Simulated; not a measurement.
# Au4Cd4Br4S4, PBE: a self-consistent calculation at fixed positions

Program: an electronic-structure code (development build), plane waves with its own PAW datasets. The cell is a known structure type with other elements put in, then strained and with its atoms displaced. It was generated, and needn't be a real material.

## Input

Lengths are in Å, energies in eV and positions fractional. Keys for the starting density, mixing and convergence are left out.

```yaml
crystal:
  lattice:
    - [8.798107, -0.073465, 0.019357]
    - [4.47398, -8.910721, -0.043553]
    - [-0.009911, -0.026723, -4.557019]
  atoms:
    - { symbol: Au, position: [0.741415, 0.003994, 0.516748] }
    - { symbol: Au, position: [0.265859, 0.991187, 0.477426] }
    - { symbol: Au, position: [0.853035, 0.294955, 0.493193] }
    - { symbol: Au, position: [0.159206, 0.697567, 0.49563] }
    - { symbol: Cd, position: [0.569415, 0.288364, 0.013068] }
    - { symbol: Cd, position: [0.414841, 0.726018, 0.002868] }
    - { symbol: Cd, position: [0.850049, 0.724114, 0.00526] }
    - { symbol: Cd, position: [0.152966, 0.283684, 0.005086] }
    - { symbol: Br, position: [0.765667, 0.4944, 0.987209] }
    - { symbol: Br, position: [0.243137, 0.503411, 8.0e-05] }
    - { symbol: Br, position: [0.509182, 0.999587, 0.020162] }
    - { symbol: Br, position: [0.002229, 0.991378, 0.019433] }
    - { symbol: S, position: [0.617713, 0.269019, 0.50305] }
    - { symbol: S, position: [0.386814, 0.751818, 0.514587] }
    - { symbol: S, position: [0.863713, 0.741087, 0.480103] }
    - { symbol: S, position: [0.129997, 0.248564, 0.499148] }
kpoints:
  mp_grid: { grid: [3, 2, 4], shift: [0.0, 0.0, 0.0] }
magnetization:
  spin_polarized: false
scf:
  occupations: { method: fermi_dirac }
  lower_state_search: "off"
hamiltonian:
  pseudopotentials: { kind: paw }
  xc: pbe
basis:
  ecutwfc: 420
```

## Result

- Free energy: -100357.1549 eV per cell, -6272.3222 eV per atom (its zero depends on the PAW datasets)
- Energy extrapolated to zero smearing: -100357.1300 eV per cell
- Valence electrons: 208
- k-points at the start of the run: 14
- Spin: not polarised

Electrons near each atom are the smooth valence density's integral over a sphere (radii in Å: Au 1.40, Cd 1.40, Br 1.40, S 1.32). The spheres may overlap, only waves up to 11 Å⁻¹ are summed, and the values aren't ionic charges.

| Atom | Electrons |
|---|---|
| Au 1 | 17.91 |
| Au 2 | 18.15 |
| Au 3 | 18.12 |
| Au 4 | 17.94 |
| Cd 5 | 18.86 |
| Cd 6 | 18.86 |
| Cd 7 | 18.92 |
| Cd 8 | 18.86 |
| Br 9 | 6.13 |
| Br 10 | 6.17 |
| Br 11 | 6.07 |
| Br 12 | 6.03 |
| S 13 | 5.83 |
| S 14 | 5.98 |
| S 15 | 5.71 |
| S 16 | 5.80 |

Long-wave Fourier components of the smooth valence density, as its integral over the cell times exp(-iG·r), in electrons:

| h k l | d, Å | Re | Im |
|---|---|---|---|
| 0 1 0 | 8.873 | 9.92 | 1.11 |
| 1 1 0 | 7.935 | 8.80 | 0.51 |
| 1 0 0 | 7.830 | 6.28 | -1.99 |
| 1 2 0 | 4.947 | -15.5 | -1.19 |
| 1 -1 0 | 4.871 | -19.7 | 1.03 |
| 0 0 1 | 4.557 | 7.12 | -5.21 |
| 0 2 0 | 4.436 | -52.2 | 5.16 |
| 2 1 0 | 4.399 | -55.2 | -1.76 |
| 0 1 1 | 4.073 | -32.0 | -0.63 |
| 0 1 -1 | 4.034 | -30.2 | 1.47 |
| 2 2 0 | 3.967 | -20.8 | -0.40 |
| 1 0 -1 | 3.954 | -19.5 | -0.80 |
| 1 1 1 | 3.954 | -26.8 | 2.33 |
| 1 1 -1 | 3.949 | -22.8 | 2.23 |

This state isn't known to be the ground state.
